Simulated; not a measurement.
# Si4Hf4, r2SCAN: a self-consistent calculation at fixed positions

Program: an electronic-structure code (development build), plane waves with its own PAW datasets. The cell is strained, with displaced atoms. It was generated, and needn't be a real material.

## Input

Lengths are in Å, energies in eV and positions fractional. Keys for the starting density, mixing and convergence are left out.

```yaml
crystal:
  lattice:
    - [7.098361, 0.022405, 0.045686]
    - [0.012268, 3.691635, 0.001805]
    - [0.034637, 0.002499, 5.340321]
  atoms:
    - { symbol: Si, position: [0.030586, 0.222954, 0.613917] }
    - { symbol: Si, position: [0.449405, 0.781528, 0.12145] }
    - { symbol: Si, position: [0.535621, 0.247022, 0.870023] }
    - { symbol: Si, position: [0.954619, 0.757272, 0.374904] }
    - { symbol: Hf, position: [0.173606, 0.280788, 0.125014] }
    - { symbol: Hf, position: [0.324012, 0.744171, 0.635061] }
    - { symbol: Hf, position: [0.675145, 0.257922, 0.368633] }
    - { symbol: Hf, position: [0.828235, 0.759516, 0.87768] }
kpoints:
  mp_grid: { grid: [3, 5, 4], shift: [0.0, 0.5, 0.5] }
magnetization:
  spin_polarized: false
scf:
  occupations: { method: fermi_dirac }
  lower_state_search: "off"
hamiltonian:
  pseudopotentials: { kind: paw }
  xc: r2scan
basis:
  ecutwfc: 500
```

## Result

- Free energy: -65494.6017 eV per cell, -8186.8252 eV per atom (its zero depends on the PAW datasets)
- Energy extrapolated to zero smearing: -65494.5606 eV per cell
- Valence electrons: 120
- k-points at the start of the run: 30
- Spin: not polarised

Electrons near each atom are the smooth valence density's integral over a sphere (radii in Å: Si 1.40, Hf 1.40). The spheres may overlap, only waves up to 11 Å⁻¹ are summed, and the values aren't ionic charges.

| Atom | Electrons |
|---|---|
| Si 1 | 3.89 |
| Si 2 | 3.84 |
| Si 3 | 3.84 |
| Si 4 | 3.91 |
| Hf 5 | 24.04 |
| Hf 6 | 24.01 |
| Hf 7 | 24.01 |
| Hf 8 | 24.01 |

Long-wave Fourier components of the smooth valence density, as its integral over the cell times exp(-iG·r), in electrons:

| h k l | d, Å | Re | Im |
|---|---|---|---|
| 1 0 0 | 7.098 | 0.83 | -0.19 |
| 0 0 1 | 5.340 | 1.81 | 0.04 |
| 1 0 1 | 4.294 | 22.3 | -0.69 |
| 1 0 -1 | 4.241 | 18.9 | -0.20 |
| 0 1 0 | 3.692 | -3.51 | 0.34 |
| 2 0 0 | 3.549 | -38.8 | 0.69 |
| 1 1 0 | 3.284 | 0.29 | 4.27 |
| 1 -1 0 | 3.267 | -1.07 | 3.33 |
| 0 1 1 | 3.038 | -47.8 | 4.02 |
| 0 1 -1 | 3.035 | 46.5 | -2.45 |
| 2 0 1 | 2.974 | -39.4 | 0.92 |
| 2 0 -1 | 2.938 | 38.6 | 0.45 |
| 1 1 1 | 2.806 | -40.5 | 4.77 |
| 1 -1 1 | 2.793 | 38.3 | 3.70 |

This state isn't known to be the ground state.
